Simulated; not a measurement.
# Pb2V6, PBE: a self-consistent calculation at fixed positions

Program: an electronic-structure code (development build), plane waves with its own PAW datasets. The cell is strained, with displaced atoms. It was generated, and needn't be a real material.

## Input

Lengths are in Å, energies in eV and positions fractional. Keys for the starting density, mixing and convergence are left out.

```yaml
crystal:
  lattice:
    - [4.9069, 0.076187, 0.06783]
    - [0.076187, 4.76316, -0.105599]
    - [0.06783, -0.105599, 4.824922]
  atoms:
    - { symbol: Pb, position: [0.002791, 0.004774, 0.011803] }
    - { symbol: Pb, position: [0.474176, 0.518505, 0.480793] }
    - { symbol: V, position: [0.262909, 0.02317, 0.490365] }
    - { symbol: V, position: [0.498915, 0.746738, 0.003069] }
    - { symbol: V, position: [0.755942, 0.987465, 0.512313] }
    - { symbol: V, position: [0.496161, 0.241267, 0.009247] }
    - { symbol: V, position: [0.010995, 0.503039, 0.764509] }
    - { symbol: V, position: [0.991441, 0.514182, 0.264921] }
kpoints:
  mp_grid: { grid: [4, 4, 4], shift: [0.5, 0.0, 0.5] }
magnetization:
  spin_polarized: false
scf:
  occupations: { method: fermi_dirac }
  lower_state_search: "off"
hamiltonian:
  pseudopotentials: { kind: paw }
  xc: pbe
basis:
  ecutwfc: 420
```

## Result

- Free energy: -41283.9377 eV per cell, -5160.4922 eV per atom (its zero depends on the PAW datasets)
- Energy extrapolated to zero smearing: -41283.7976 eV per cell
- Valence electrons: 106
- k-points at the start of the run: 32
- Spin: not polarised

Electrons near each atom are the smooth valence density's integral over a sphere (radii in Å: Pb 1.40, V 1.40). The spheres may overlap, only waves up to 11 Å⁻¹ are summed, and the values aren't ionic charges.

| Atom | Electrons |
|---|---|
| Pb 1 | 12.72 |
| Pb 2 | 12.76 |
| V 3 | 12.65 |
| V 4 | 12.64 |
| V 5 | 12.54 |
| V 6 | 12.62 |
| V 7 | 12.58 |
| V 8 | 12.65 |

Long-wave Fourier components of the smooth valence density, as the integral over the cell of the density times exp(-iG·r), in electrons:

| h k l | d, Å | Re | Im |
|---|---|---|---|
| 1 0 0 | 4.904 | -0.37 | -2.42 |
| 0 0 1 | 4.820 | 0.04 | -2.75 |
| 0 1 0 | 4.758 | 0.34 | 1.38 |
| 1 0 1 | 3.488 | -1.43 | 2.02 |
| 1 1 0 | 3.471 | -4.28 | 1.34 |
| 0 1 -1 | 3.464 | -1.22 | -1.16 |
| 1 0 -1 | 3.389 | -0.87 | -0.34 |
| 1 -1 0 | 3.361 | -0.16 | 1.53 |
| 0 1 1 | 3.313 | -0.88 | -0.17 |
| 1 1 -1 | 2.833 | 3.00 | 0.39 |
| 1 -1 1 | 2.826 | -4.01 | -2.98 |
| 1 1 1 | 2.801 | 0.59 | -2.04 |
| 1 -1 -1 | 2.692 | 1.39 | -0.25 |
| 2 0 0 | 2.452 | 25.7 | 3.56 |

This state isn't known to be the ground state.
